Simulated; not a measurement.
# TbRhIn5, PBE: a self-consistent calculation at fixed positions

Program: an electronic-structure code (development build), plane waves with its own PAW datasets. The cell is strained, with displaced atoms. It was generated, and needn't be a real material.

## Input

Lengths are in Å, energies in eV and positions fractional. Keys for the starting density, mixing and convergence are left out.

```yaml
crystal:
  lattice:
    - [4.621052, 0.002985, -0.003437]
    - [0.002985, 4.638255, -0.002887]
    - [-0.005557, -0.004668, 7.572583]
  atoms:
    - { symbol: Tb, position: [0.013674, 0.981282, 0.019195] }
    - { symbol: Rh, position: [0.99854, 0.018813, 0.491684] }
    - { symbol: In, position: [0.537846, 0.51259, 0.987302] }
    - { symbol: In, position: [0.020091, 0.491764, 0.338521] }
    - { symbol: In, position: [0.50462, 0.016191, 0.301873] }
    - { symbol: In, position: [0.985006, 0.496438, 0.677145] }
    - { symbol: In, position: [0.517404, 0.985999, 0.691201] }
kpoints:
  mp_grid: { grid: [4, 4, 3], shift: [0.0, 0.5, 0.5] }
magnetization:
  spin_polarized: true
scf:
  occupations: { method: fermi_dirac }
hamiltonian:
  pseudopotentials: { kind: paw }
  xc: pbe
basis:
  ecutwfc: 420
```

## Result

- Free energy: -44338.0220 eV per cell, -6334.0031 eV per atom (its zero depends on the PAW datasets)
- Energy extrapolated to zero smearing: -44337.9023 eV per cell
- Valence electrons: 101
- k-points at the start of the run: 24
- Spin: collinear
- Total spin moment of the cell: about 5.6 μB

Electrons near each atom are the smooth valence density's integral over a sphere (radii in Å: Tb 1.40, Rh 1.40, In 1.40). The spheres may overlap, only waves up to 11 Å⁻¹ are summed, and the values aren't ionic charges. The spin moments are the program's own, from other spheres that don't overlap.

| Atom | Electrons | Spin moment, μB |
|---|---|---|
| Tb 1 | 16.76 | 5.77 |
| Rh 2 | 16.48 | -0.02 |
| In 3 | 11.47 | -0.02 |
| In 4 | 11.69 | -0.01 |
| In 5 | 11.56 | -0.01 |
| In 6 | 11.61 | -0.01 |
| In 7 | 11.51 | -0.01 |

Long-wave Fourier components of the smooth valence density, as the integral over the cell of the density times exp(-iG·r), in electrons:

| h k l | d, Å | Re | Im |
|---|---|---|---|
| 0 0 1 | 7.573 | -6.28 | -1.59 |
| 0 1 0 | 4.638 | 18.6 | 0.02 |
| 1 0 0 | 4.621 | 19.0 | 2.28 |
| 0 1 -1 | 3.958 | -4.04 | 7.91 |
| 0 1 1 | 3.953 | -7.64 | 0.59 |
| 1 0 -1 | 3.947 | -8.21 | 3.07 |
| 1 0 1 | 3.942 | -13.7 | -1.76 |
| 0 0 2 | 3.786 | 11.3 | -0.18 |
| 1 1 0 | 3.276 | -1.02 | -2.49 |
| 1 -1 0 | 3.272 | -0.80 | -0.43 |
| 1 1 -1 | 3.009 | 18.1 | 0.57 |
| 1 1 1 | 3.004 | 22.5 | -2.74 |
| 1 -1 -1 | 3.003 | 20.7 | -4.18 |
| 1 -1 1 | 3.003 | 19.9 | -7.25 |

This state isn't known to be the ground state. An open f shell has many self-consistent states, and a run often ends in a higher one.
